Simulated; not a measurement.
# BeTi, a composed functional: a self-consistent calculation at fixed positions

Program: an electronic-structure code (development build), plane waves with its own PAW datasets. The cell is a known structure type with other elements put in, then strained and with its atoms displaced. It was generated, and needn't be a real material.

## Input

Lengths are in Å, energies in eV and positions fractional. Keys for the starting density, mixing and convergence are left out.

```yaml
crystal:
  lattice:
    - [2.878637, -0.073514, -0.052824]
    - [-0.073514, 2.724217, 0.032598]
    - [-0.052824, 0.032598, 2.869695]
  atoms:
    - { symbol: Be, position: [0.040742, 0.960618, 0.025087] }
    - { symbol: Ti, position: [0.458489, 0.686652, 0.506866], spin: 1.0 }
kpoints:
  mp_grid: { grid: [4, 4, 4], shift: [0, 0, 0] }
magnetization:
  spin_polarized: true
scf:
  occupations: { method: fermi_dirac }
hamiltonian:
  pseudopotentials: { kind: paw }
  xc: { exchange: pbesol, correlation: pbesol, exx: { coeff: 0.14 } }
basis:
  ecutwfc: 420
```

## Result

The hybrid ran on the mesh above. Its free energy and density were then corrected to a 6×7×6 mesh, by adding the change that a PBEsol run showed between the two meshes.

- Free energy: -2566.8965 eV per cell, -1283.4482 eV per atom (its zero depends on the PAW datasets)
- Valence electrons: 14
- k-points at the start of the run: 36
- Spin: collinear, with every site's spin moment under 0.01 μB

Electrons near each atom are the smooth valence density's integral over a sphere (radii in Å: Be 1.31, Ti 1.40). The spheres may overlap, only waves up to 11 Å⁻¹ are summed, and the values aren't ionic charges.

| Atom | Electrons |
|---|---|
| Be 1 | 2.74 |
| Ti 2 | 11.44 |

Long-wave Fourier components of the smooth valence density, as its integral over the cell times exp(-iG·r), in electrons:

| h k l | d, Å | Re | Im |
|---|---|---|---|
| 1 0 0 | 2.874 | -6.23 | -2.03 |
| 0 0 1 | 2.868 | -6.44 | 0.19 |
| 0 1 0 | 2.721 | -2.07 | 6.40 |
| 1 0 -1 | 2.067 | 4.80 | 1.47 |
| 1 -1 0 | 2.029 | 0.72 | 4.72 |
| 0 1 1 | 1.996 | 1.71 | -4.45 |
| 1 0 1 | 1.995 | 4.64 | 0.96 |
| 0 1 -1 | 1.953 | 2.01 | -4.14 |
| 1 1 0 | 1.927 | 2.83 | -3.62 |
| 1 -1 -1 | 1.690 | -0.53 | -3.75 |
| 1 -1 1 | 1.625 | -0.82 | -3.42 |
| 1 1 -1 | 1.606 | -2.34 | 2.61 |
| 1 1 1 | 1.593 | -2.06 | 2.78 |
| 2 0 0 | 1.437 | 2.38 | 1.44 |

This state isn't known to be the ground state.
